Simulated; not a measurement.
# YNb6P6, BLYP: a self-consistent calculation at fixed positions

Program: an electronic-structure code (development build), plane waves with its own PAW datasets. The cell is a known structure type with other elements put in, then strained and with its atoms displaced. It was generated, and needn't be a real material.

## Input

Lengths are in Å, energies in eV and positions fractional. Keys for the starting density, mixing and convergence are left out.

```yaml
crystal:
  lattice:
    - [2.757261, 4.770612, -0.038685]
    - [-2.766334, 4.775851, -0.012558]
    - [-0.043169, -0.048883, 9.001202]
  atoms:
    - { symbol: "Y", position: [0.003135, 0.002483, 0.488681] }
    - { symbol: Nb, position: [0.494385, 0.509051, 0.261142] }
    - { symbol: Nb, position: [0.494452, 0.990962, 0.249656] }
    - { symbol: Nb, position: [0.007377, 0.493284, 0.242851] }
    - { symbol: Nb, position: [0.999932, 0.490868, 0.74681] }
    - { symbol: Nb, position: [0.506311, 0.007264, 0.742823] }
    - { symbol: Nb, position: [0.509899, 0.501621, 0.741329] }
    - { symbol: P, position: [0.002605, 0.02813, 0.168342] }
    - { symbol: P, position: [0.988718, 0.018256, 0.834289] }
    - { symbol: P, position: [0.686871, 0.671554, 0.002918] }
    - { symbol: P, position: [0.347734, 0.316282, 0.003245] }
    - { symbol: P, position: [0.667804, 0.663846, 0.505342] }
    - { symbol: P, position: [0.350926, 0.314284, 0.496401] }
kpoints:
  mp_grid: { grid: [4, 4, 2], shift: [0.5, 0.5, 0.0] }
magnetization:
  spin_polarized: false
scf:
  occupations: { method: gaussian, width: 0.0136 }
  lower_state_search: "off"
hamiltonian:
  pseudopotentials: { kind: paw }
  xc: blyp
basis:
  ecutwfc: 420
```

## Result

- Free energy: -35815.2933 eV per cell, -2755.0226 eV per atom (its zero depends on the PAW datasets)
- Energy extrapolated to zero smearing: -35815.2928 eV per cell
- Valence electrons: 119
- k-points at the start of the run: 16
- Spin: not polarised

Electrons near each atom are the smooth valence density's integral over a sphere (radii in Å: Y 1.40, Nb 1.40, P 1.39). The spheres may overlap, only waves up to 11 Å⁻¹ are summed, and the values aren't ionic charges.

| Atom | Electrons |
|---|---|
| Y 1 | 8.88 |
| Nb 2 | 11.51 |
| Nb 3 | 11.54 |
| Nb 4 | 11.53 |
| Nb 5 | 11.50 |
| Nb 6 | 11.51 |
| Nb 7 | 11.49 |
| P 8 | 4.48 |
| P 9 | 4.40 |
| P 10 | 4.48 |
| P 11 | 4.47 |
| P 12 | 4.71 |
| P 13 | 4.69 |

Long-wave Fourier components of the smooth valence density, as its integral over the cell times exp(-iG·r), in electrons:

| h k l | d, Å | Re | Im |
|---|---|---|---|
| 0 0 1 | 9.001 | -7.11 | -0.87 |
| 0 1 0 | 4.785 | -11.1 | -1.66 |
| 1 0 0 | 4.777 | -11.9 | 0.45 |
| 1 1 0 | 4.773 | -12.2 | -2.38 |
| 0 0 2 | 4.500 | -39.9 | -1.08 |
| 1 0 -1 | 4.243 | 0.42 | 0.76 |
| 1 1 -1 | 4.236 | -4.74 | 0.66 |
| 0 1 1 | 4.230 | -2.40 | -0.76 |
| 0 1 -1 | 4.220 | -4.76 | 0.27 |
| 1 1 1 | 4.198 | -6.41 | -0.23 |
| 1 0 1 | 4.196 | -4.42 | -0.16 |
| 1 0 -2 | 3.298 | 13.9 | -0.17 |
| 1 1 -2 | 3.292 | 14.5 | -1.55 |
| 0 1 2 | 3.283 | 14.6 | 1.26 |

This state isn't known to be the ground state.
